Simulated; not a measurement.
# KCrF6Rb2, PBE: a self-consistent calculation at fixed positions

Program: an electronic-structure code (development build), plane waves with its own PAW datasets. The cell is a known structure type with other elements put in, at an estimated volume. It was generated, and needn't be a real material.

## Input

Lengths are in Å, energies in eV and positions fractional. Keys for the starting density, mixing and convergence are left out.

```yaml
crystal:
  lattice:
    - [0.0, 4.51838, 4.51838]
    - [4.51838, 0.0, 4.51838]
    - [4.51838, 4.51838, 0.0]
  atoms:
    - { symbol: K, position: [0.5, 0.5, 0.5] }
    - { symbol: Cr, position: [0.0, 0.0, 0.0] }
    - { symbol: F, position: [0.785, 0.215, 0.215] }
    - { symbol: F, position: [0.215, 0.785, 0.215] }
    - { symbol: F, position: [0.215, 0.785, 0.785] }
    - { symbol: F, position: [0.785, 0.215, 0.785] }
    - { symbol: F, position: [0.215, 0.215, 0.785] }
    - { symbol: F, position: [0.785, 0.785, 0.215] }
    - { symbol: Rb, position: [0.25, 0.25, 0.25] }
    - { symbol: Rb, position: [0.75, 0.75, 0.75] }
kpoints:
  mp_grid: { grid: [4, 4, 4], shift: [0.0, 0.0, 0.0] }
magnetization:
  spin_polarized: false
scf:
  occupations: { method: fermi_dirac }
  lower_state_search: "off"
hamiltonian:
  pseudopotentials: { kind: paw }
  xc: pbe
basis:
  ecutwfc: 420
```

## Result

- Free energy: -16310.0538 eV per cell, -1631.0054 eV per atom (its zero depends on the PAW datasets)
- Energy extrapolated to zero smearing: -16309.8477 eV per cell
- Valence electrons: 83
- k-points at the start of the run: 8
- Spin: not polarised

Electrons near each atom are the smooth valence density's integral over a sphere (radii in Å: K 1.40, Cr 1.40, F 0.96, Rb 1.40). The spheres may overlap, only waves up to 11 Å⁻¹ are summed, and the values aren't ionic charges.

| Atom | Electrons |
|---|---|
| K 1 | 7.90 |
| Cr 2 | 14.08 |
| F 3 | 6.70 |
| F 4 | 6.70 |
| F 5 | 6.70 |
| F 6 | 6.70 |
| F 7 | 6.70 |
| F 8 | 6.70 |
| Rb 9 | 7.44 |
| Rb 10 | 7.44 |

Long-wave Fourier components of the smooth valence density, as its integral over the cell times exp(-iG·r), in electrons:

| h k l | d, Å | Re | Im |
|---|---|---|---|
| 0 0 1 | 5.217 | 13.3 | 0.00 |
| 0 1 0 | 5.217 | 13.3 | 0.00 |
| 1 0 0 | 5.217 | 13.3 | 0.00 |
| 1 1 1 | 5.217 | 13.3 | 0.00 |
| 0 1 1 | 4.518 | 19.8 | 0.00 |
| 1 0 1 | 4.518 | 19.8 | 0.00 |
| 1 1 0 | 4.518 | 19.8 | 0.00 |
| 0 1 -1 | 3.195 | 14.7 | 0.00 |
| 1 0 -1 | 3.195 | 14.7 | 0.00 |
| 1 1 2 | 3.195 | 14.7 | 0.00 |
| 1 2 1 | 3.195 | 14.7 | 0.00 |
| 1 -1 0 | 3.195 | 14.7 | 0.00 |
| 2 1 1 | 3.195 | 14.7 | 0.00 |
| 0 1 2 | 2.725 | 2.17 | 0.00 |

This state isn't known to be the ground state.
